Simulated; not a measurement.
# Pt2La2Sb4, HSE06: a self-consistent calculation at fixed positions

Program: an electronic-structure code (development build), plane waves with its own PAW datasets. The cell is a known structure type with other elements put in, then strained and with its atoms displaced. It was generated, and needn't be a real material.

## Input

Lengths are in Å, energies in eV and positions fractional. Keys for the starting density, mixing and convergence are left out.

```yaml
crystal:
  lattice:
    - [4.371846, 0.012652, 0.013644]
    - [0.012652, 4.383801, 0.014181]
    - [0.033765, 0.035093, 10.835816]
  atoms:
    - { symbol: Pt, position: [0.742057, 0.253464, 0.977358] }
    - { symbol: Pt, position: [0.291509, 0.693852, 0.010358] }
    - { symbol: La, position: [0.260383, 0.105984, 0.746971] }
    - { symbol: La, position: [0.781972, 0.679717, 0.232779] }
    - { symbol: Sb, position: [0.223034, 0.202681, 0.343789] }
    - { symbol: Sb, position: [0.675348, 0.673228, 0.694258] }
    - { symbol: Sb, position: [0.737922, 0.101185, 0.482115] }
    - { symbol: Sb, position: [0.262812, 0.723336, 0.481047] }
kpoints:
  mp_grid: { grid: [3, 3, 1], shift: [0, 0, 0] }
magnetization:
  spin_polarized: false
scf:
  occupations: { method: fermi_dirac }
hamiltonian:
  pseudopotentials: { kind: paw }
  xc: hse06
basis:
  ecutwfc: 420
```

## Result

The hybrid ran on the mesh above. Its free energy and density were then corrected to a 4×4×2 mesh, by adding the change that a PBE run showed between the two meshes.

- Free energy: -63511.8943 eV per cell, -7938.9868 eV per atom (its zero depends on the PAW datasets)
- Valence electrons: 118
- k-points at the start of the run: 5
- Spin: not polarised

Electrons near each atom are the smooth valence density's integral over a sphere (radii in Å: Pt 1.40, La 1.40, Sb 1.40). The spheres may overlap, only waves up to 11 Å⁻¹ are summed, and the values aren't ionic charges.

| Atom | Electrons |
|---|---|
| Pt 1 | 16.69 |
| Pt 2 | 16.71 |
| La 3 | 8.27 |
| La 4 | 8.16 |
| Sb 5 | 13.54 |
| Sb 6 | 13.36 |
| Sb 7 | 13.44 |
| Sb 8 | 13.47 |

Long-wave Fourier components of the smooth valence density, as its integral over the cell times exp(-iG·r), in electrons:

| h k l | d, Å | Re | Im |
|---|---|---|---|
| 0 0 1 | 10.835 | -5.80 | -0.31 |
| 0 0 2 | 5.418 | 24.6 | 9.48 |
| 0 1 0 | 4.384 | 2.43 | 4.70 |
| 1 0 0 | 4.372 | -8.53 | -0.66 |
| 0 1 1 | 4.073 | -17.8 | -2.58 |
| 1 0 1 | 4.063 | -11.0 | -3.87 |
| 0 1 -1 | 4.055 | -6.77 | -1.20 |
| 1 0 -1 | 4.045 | 7.61 | 11.1 |
| 0 0 3 | 3.612 | 22.5 | -11.7 |
| 0 1 2 | 3.419 | 21.3 | 6.72 |
| 1 0 2 | 3.413 | 7.48 | 1.42 |
| 0 1 -2 | 3.397 | -16.6 | -8.67 |
| 1 0 -2 | 3.392 | -13.4 | -6.81 |
| 1 1 0 | 3.104 | 16.0 | -5.79 |

This state isn't known to be the ground state.
